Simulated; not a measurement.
# Te12Mo11Ag2, a composed functional: a self-consistent calculation at fixed positions

Program: an electronic-structure code (development build), plane waves with its own PAW datasets. The cell is a crystal's, with a point defect. It was generated, and needn't be a real material.

## Input

Lengths are in Å, energies in eV and positions fractional. Keys for the starting density, mixing and convergence are left out.

```yaml
crystal:
  lattice:
    - [0.026022, 9.173038, -0.00763]
    - [8.684652, -2.2685, -0.007439]
    - [4.395503, 4.605639, -7.960527]
  atoms:
    - { symbol: Te, position: [0.122524, 0.754742, 0.622544] }
    - { symbol: Te, position: [0.622096, 0.773697, 0.64803] }
    - { symbol: Te, position: [0.389545, 0.236867, 0.354062] }
    - { symbol: Te, position: [0.867323, 0.211911, 0.356433] }
    - { symbol: Mo, position: [0.00446, 0.450563, 0.691541] }
    - { symbol: Mo, position: [0.518537, 0.41869, 0.712662] }
    - { symbol: Mo, position: [0.468977, 0.567307, 0.318954] }
    - { symbol: Mo, position: [0.024981, 0.588052, 0.29134] }
    - { symbol: Ag, position: [0.013805, 0.996421, 0.01643] }
    - { symbol: Ag, position: [0.528889, 0.015689, 0.979871] }
    - { symbol: Mo, position: [0.259514, 0.720545, 0.354763] }
    - { symbol: Mo, position: [0.746347, 0.71255, 0.371286] }
    - { symbol: Mo, position: [0.255447, 0.306188, 0.606969] }
    - { symbol: Te, position: [0.359631, 0.622289, 0.095791] }
    - { symbol: Te, position: [0.833336, 0.616799, 0.132529] }
    - { symbol: Te, position: [0.159804, 0.346634, 0.895068] }
    - { symbol: Te, position: [0.620565, 0.343707, 0.898825] }
    - { symbol: Te, position: [0.385431, 0.069848, 0.752813] }
    - { symbol: Te, position: [0.892461, 0.047139, 0.757689] }
    - { symbol: Te, position: [0.094413, 0.900537, 0.264339] }
    - { symbol: Te, position: [0.57749, 0.918594, 0.286451] }
    - { symbol: Mo, position: [0.120866, 0.368225, 0.438129] }
    - { symbol: Mo, position: [0.645558, 0.392688, 0.400331] }
    - { symbol: Mo, position: [0.358295, 0.63536, 0.576807] }
    - { symbol: Mo, position: [0.879439, 0.643354, 0.561337] }
kpoints:
  mp_grid: { grid: [3, 3, 3], shift: [0.0, 0.5, 0.0] }
magnetization:
  spin_polarized: false
scf:
  occupations: { method: cold, width: 0.102 }
  lower_state_search: "off"
hamiltonian:
  pseudopotentials: { kind: paw }
  xc: { exchange: { rpbe: 0.36, b88: 0.64 }, correlation: pbe }
basis:
  ecutwfc: 420
```

## Result

- Free energy: -153819.4335 eV per cell, -6152.7773 eV per atom (its zero depends on the PAW datasets)
- Energy extrapolated to zero smearing: -153819.4324 eV per cell
- Valence electrons: 384
- k-points at the start of the run: 14
- Spin: not polarised

Electrons near each atom are the smooth valence density's integral over a sphere (radii in Å: Te 1.40, Mo 1.40, Ag 1.40). The spheres may overlap, only waves up to 11 Å⁻¹ are summed, and the values aren't ionic charges.

| Atom | Electrons |
|---|---|
| Te 1 | 14.57 |
| Te 2 | 14.16 |
| Te 3 | 14.26 |
| Te 4 | 14.06 |
| Mo 5 | 12.88 |
| Mo 6 | 12.73 |
| Mo 7 | 13.02 |
| Mo 8 | 12.81 |
| Ag 9 | 18.04 |
| Ag 10 | 18.01 |
| Mo 11 | 13.08 |
| Mo 12 | 12.84 |
| Mo 13 | 12.92 |
| Te 14 | 14.21 |
| Te 15 | 14.54 |
| Te 16 | 14.23 |
| Te 17 | 14.32 |
| Te 18 | 14.07 |
| Te 19 | 14.08 |
| Te 20 | 14.42 |
| Te 21 | 14.28 |
| Mo 22 | 12.79 |
| Mo 23 | 12.99 |
| Mo 24 | 12.96 |
| Mo 25 | 12.93 |

Long-wave Fourier components of the smooth valence density, as its integral over the cell times exp(-iG·r), in electrons:

| h k l | d, Å | Re | Im |
|---|---|---|---|
| 1 0 1 | 8.201 | 3.36 | 5.19 |
| 0 0 1 | 7.952 | -48.3 | -14.3 |
| 0 1 1 | 7.645 | 90.4 | -12.0 |
| 0 1 0 | 7.608 | -33.1 | 16.7 |
| 1 0 0 | 7.272 | -4.89 | -15.2 |
| 1 -1 0 | 7.129 | 11.2 | 0.88 |
| 1 -1 1 | 5.624 | -6.34 | 3.70 |
| 1 1 1 | 5.532 | 6.59 | -17.8 |
| 1 -1 -1 | 5.040 | 3.11 | -13.1 |
| 1 0 2 | 4.853 | -10.2 | -23.0 |
| 1 1 2 | 4.752 | -2.90 | 10.2 |
| 0 1 2 | 4.537 | 57.0 | 1.99 |
| 0 1 -1 | 4.514 | 10.5 | -24.2 |
| 2 0 1 | 4.396 | 35.4 | 0.86 |

This state isn't known to be the ground state.
